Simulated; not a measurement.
# Co2Ba2O6, r2SCAN +U: a self-consistent calculation at fixed positions

Program: an electronic-structure code (development build), plane waves with its own PAW datasets. The cell is a known structure type with other elements put in, at an estimated volume. It was generated, and needn't be a real material.

## Input

Lengths are in Å, energies in eV and positions fractional. Keys for the starting density, mixing and convergence are left out.

```yaml
crystal:
  lattice:
    - [7.73065459, 0.0, 0.0]
    - [0.0, 3.8653273, 0.0]
    - [0.0, 0.0, 3.8653273]
  atoms:
    - { symbol: Co, position: [0.0, 0.0, 0.0] }
    - { symbol: Co, position: [0.5, 0.0, 0.0] }
    - { symbol: Ba, position: [0.25, 0.5, 0.5] }
    - { symbol: Ba, position: [0.75, 0.5, 0.5] }
    - { symbol: O, position: [0.25, 0.0, 0.0] }
    - { symbol: O, position: [0.75, 0.0, 0.0] }
    - { symbol: O, position: [0.0, 0.5, 0.0] }
    - { symbol: O, position: [0.5, 0.5, 0.0] }
    - { symbol: O, position: [0.0, 0.0, 0.5] }
    - { symbol: O, position: [0.5, 0.0, 0.5] }
kpoints:
  mp_grid: { grid: [3, 5, 5], shift: [0.0, 0.0, 0.0] }
magnetization:
  spin_polarized: true
scf:
  occupations: { method: fermi_dirac, width: 0.0181 }
hamiltonian:
  pseudopotentials: { kind: paw }
  xc: r2scan
  hubbard:
    projectors: all-electron-ortho-atomic
    sites: [{ species: Co, l: d, u_eff: 5.68 }]
basis:
  ecutwfc: 500
```

## Result

- Free energy: -25600.6277 eV per cell, -2560.0628 eV per atom (its zero depends on the PAW datasets)
- Energy extrapolated to zero smearing: -25600.6252 eV per cell
- Valence electrons: 90
- k-points at the start of the run: 38 (the crystal's symmetry wasn't imposed)
- Spin: collinear
- Total spin moment of the cell: about 2.0 μB

Electrons near each atom are the smooth valence density's integral over a sphere (radii in Å: Co 1.39, Ba 1.40, O 0.95). The spheres may overlap, only waves up to 11 Å⁻¹ are summed, and the values aren't ionic charges. The spin moments are the program's own, from other spheres that don't overlap.

| Atom | Electrons | Spin moment, μB |
|---|---|---|
| Co 1 | 17.45 | 2.12 |
| Co 2 | 17.45 | 2.12 |
| Ba 3 | 7.43 | 0.00 |
| Ba 4 | 7.43 | 0.00 |
| O 5 | 5.68 | -0.39 |
| O 6 | 5.68 | -0.39 |
| O 7 | 5.68 | -0.42 |
| O 8 | 5.68 | -0.42 |
| O 9 | 5.68 | -0.42 |
| O 10 | 5.68 | -0.42 |

Long-wave Fourier components of the smooth valence density, as the integral over the cell of the density times exp(-iG·r), in electrons:

| h k l | d, Å | Re | Im |
|---|---|---|---|
| 0 0 1 | 3.865 | 27.4 | 0.00 |
| 0 1 0 | 3.865 | 27.4 | 0.00 |
| 2 0 0 | 3.865 | 27.4 | 0.00 |
| 1 1 0 | 3.457 | -0.02 | 0.00 |
| 1 -1 0 | 3.457 | 0.02 | 0.00 |
| 0 1 1 | 2.733 | 20.8 | 0.00 |
| 0 1 -1 | 2.733 | 20.8 | 0.00 |
| 2 0 1 | 2.733 | 20.8 | 0.00 |
| 2 0 -1 | 2.733 | 20.7 | 0.00 |
| 2 1 0 | 2.733 | 20.8 | 0.00 |
| 2 -1 0 | 2.733 | 20.8 | 0.00 |
| 1 1 1 | 2.577 | -0.06 | 0.00 |
| 1 1 -1 | 2.577 | 0.04 | 0.00 |
| 1 -1 1 | 2.577 | 0.06 | 0.00 |

This state isn't known to be the ground state.
